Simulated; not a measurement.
# CsClO3, r2SCAN: a self-consistent calculation at fixed positions

Program: an electronic-structure code (development build), plane waves with its own PAW datasets. The cell is a slab in vacuum. It was generated, and needn't be a real material.

## Input

Lengths are in Å, energies in eV and positions fractional. Keys for the starting density, mixing and convergence are left out.

```yaml
crystal:
  lattice:
    - [4.662333, 0.0, 0.0]
    - [-0.173065, -4.638968, 0.0]
    - [0.0, 0.0, 19.34308011]
  atoms:
    - { symbol: Cs, position: [0.037805, 0.003522, 0.43943364] }
    - { symbol: Cl, position: [0.486066, 0.541235, 0.5485178] }
    - { symbol: O, position: [0.531678, 0.502103, 0.47029415] }
    - { symbol: O, position: [0.13703, 0.49091, 0.56056637] }
    - { symbol: O, position: [0.527227, 0.880123, 0.56009594] }
kpoints:
  mp_grid: { grid: [4, 4, 1], shift: [0.5, 0.5, 0.0] }
magnetization:
  spin_polarized: false
scf:
  occupations: { method: fermi_dirac }
  lower_state_search: "off"
hamiltonian:
  pseudopotentials: { kind: paw }
  xc: r2scan
efield:
  axis: 3
  dipole_correction: true
  amplitude: -0.282
basis:
  ecutwfc: 500
```

## Result

- Free energy: -8470.0267 eV per cell, -1694.0053 eV per atom (its zero depends on the PAW datasets)
- Energy extrapolated to zero smearing: -8470.0267 eV per cell
- Valence electrons: 34
- k-points at the start of the run: 8
- Spin: not polarised

Electrons near each atom are the smooth valence density's integral over a sphere (radii in Å: Cs 1.40, Cl 1.28, O 0.95). The spheres may overlap, only waves up to 11 Å⁻¹ are summed, and the values aren't ionic charges.

| Atom | Electrons |
|---|---|
| Cs 1 | 6.67 |
| Cl 2 | 7.81 |
| O 3 | 5.82 |
| O 4 | 5.63 |
| O 5 | 5.70 |

Long-wave Fourier components of the smooth valence density, as its integral over the cell times exp(-iG·r), in electrons:

| h k l | d, Å | Re | Im |
|---|---|---|---|
| 0 0 1 | 19.343 | -31.6 | 2.33 |
| 0 0 2 | 9.671 | 25.1 | -4.33 |
| 0 0 3 | 6.448 | -16.0 | 5.65 |
| 0 0 4 | 4.836 | 6.50 | -6.02 |
| 1 0 0 | 4.659 | -6.52 | -3.81 |
| 0 1 0 | 4.639 | -6.01 | 4.53 |
| 1 0 1 | 4.530 | 7.50 | 0.49 |
| 1 0 -1 | 4.530 | 5.43 | 6.37 |
| 0 1 1 | 4.511 | 4.37 | -7.03 |
| 0 1 -1 | 4.511 | 7.61 | -1.37 |
| 1 0 2 | 4.197 | -8.15 | 2.67 |
| 1 0 -2 | 4.197 | -4.30 | -7.47 |
| 0 1 2 | 4.183 | -2.93 | 8.13 |
| 0 1 -2 | 4.183 | -8.78 | -1.57 |

This state isn't known to be the ground state.
